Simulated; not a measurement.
# In2Br6, a composed functional: a self-consistent calculation at fixed positions

Program: an electronic-structure code (development build), plane waves with its own PAW datasets. The cell is strained, with displaced atoms. It was generated, and needn't be a real material.

## Input

Lengths are in Å, energies in eV and positions fractional. Keys for the starting density, mixing and convergence are left out.

```yaml
crystal:
  lattice:
    - [6.406026, -0.076873, -0.133244]
    - [3.270338, -5.643979, -0.01794]
    - [2.20621, 0.027492, -6.418849]
  atoms:
    - { symbol: In, position: [0.16962, 0.667232, 0.999008] }
    - { symbol: In, position: [0.828311, 0.33858, 0.005554] }
    - { symbol: Br, position: [0.23913, 0.993327, 0.756077] }
    - { symbol: Br, position: [0.760083, 0.000415, 0.246171] }
    - { symbol: Br, position: [0.93085, 0.643371, 0.757129] }
    - { symbol: Br, position: [0.426165, 0.645908, 0.232664] }
    - { symbol: Br, position: [0.07751, 0.339266, 0.239739] }
    - { symbol: Br, position: [0.57339, 0.351342, 0.760086] }
kpoints:
  mp_grid: { grid: [2, 2, 2], shift: [0, 0, 0] }
magnetization:
  spin_polarized: false
scf:
  occupations: { method: fermi_dirac }
hamiltonian:
  pseudopotentials: { kind: paw }
  xc:
    exchange: pbe
    correlation: pbe
    exx: { coeff: 0.441, omega: 0.281 }
basis:
  ecutwfc: 420
```

## Result

The hybrid ran on the mesh above. Its free energy and density were then corrected to a 4×3×3 mesh, by adding the change that a PBE run showed between the two meshes.

- Free energy: -27935.2450 eV per cell, -3491.9056 eV per atom (its zero depends on the PAW datasets)
- Valence electrons: 68
- k-points at the start of the run: 8
- Spin: not polarised

Electrons near each atom are the smooth valence density's integral over a sphere (radii in Å: In 1.40, Br 1.40). The spheres may overlap, only waves up to 11 Å⁻¹ are summed, and the values aren't ionic charges.

| Atom | Electrons |
|---|---|
| In 1 | 11.45 |
| In 2 | 11.47 |
| Br 3 | 6.16 |
| Br 4 | 6.16 |
| Br 5 | 6.16 |
| Br 6 | 6.22 |
| Br 7 | 6.16 |
| Br 8 | 6.19 |

Long-wave Fourier components of the smooth valence density, as the integral over the cell of the density times exp(-iG·r), in electrons:

| h k l | d, Å | Re | Im |
|---|---|---|---|
| 0 0 1 | 6.371 | 24.2 | -0.26 |
| 0 1 0 | 5.604 | -12.8 | 0.00 |
| 1 1 0 | 5.362 | 11.7 | -0.28 |
| 1 0 0 | 5.237 | 10.6 | -0.18 |
| 1 1 1 | 4.885 | 10.9 | -0.41 |
| 1 0 1 | 4.845 | 10.7 | -0.21 |
| 0 1 -1 | 4.245 | -9.34 | 0.48 |
| 0 1 1 | 4.171 | -10.7 | 0.04 |
| 1 1 -1 | 3.606 | 8.62 | -0.19 |
| 1 0 -1 | 3.544 | 6.67 | -0.09 |
| 1 2 0 | 3.215 | -15.5 | 0.56 |
| 1 0 2 | 3.194 | 7.14 | 0.10 |
| 1 1 2 | 3.189 | 6.38 | -0.41 |
| 0 0 2 | 3.185 | -3.14 | -0.77 |

This state isn't known to be the ground state.
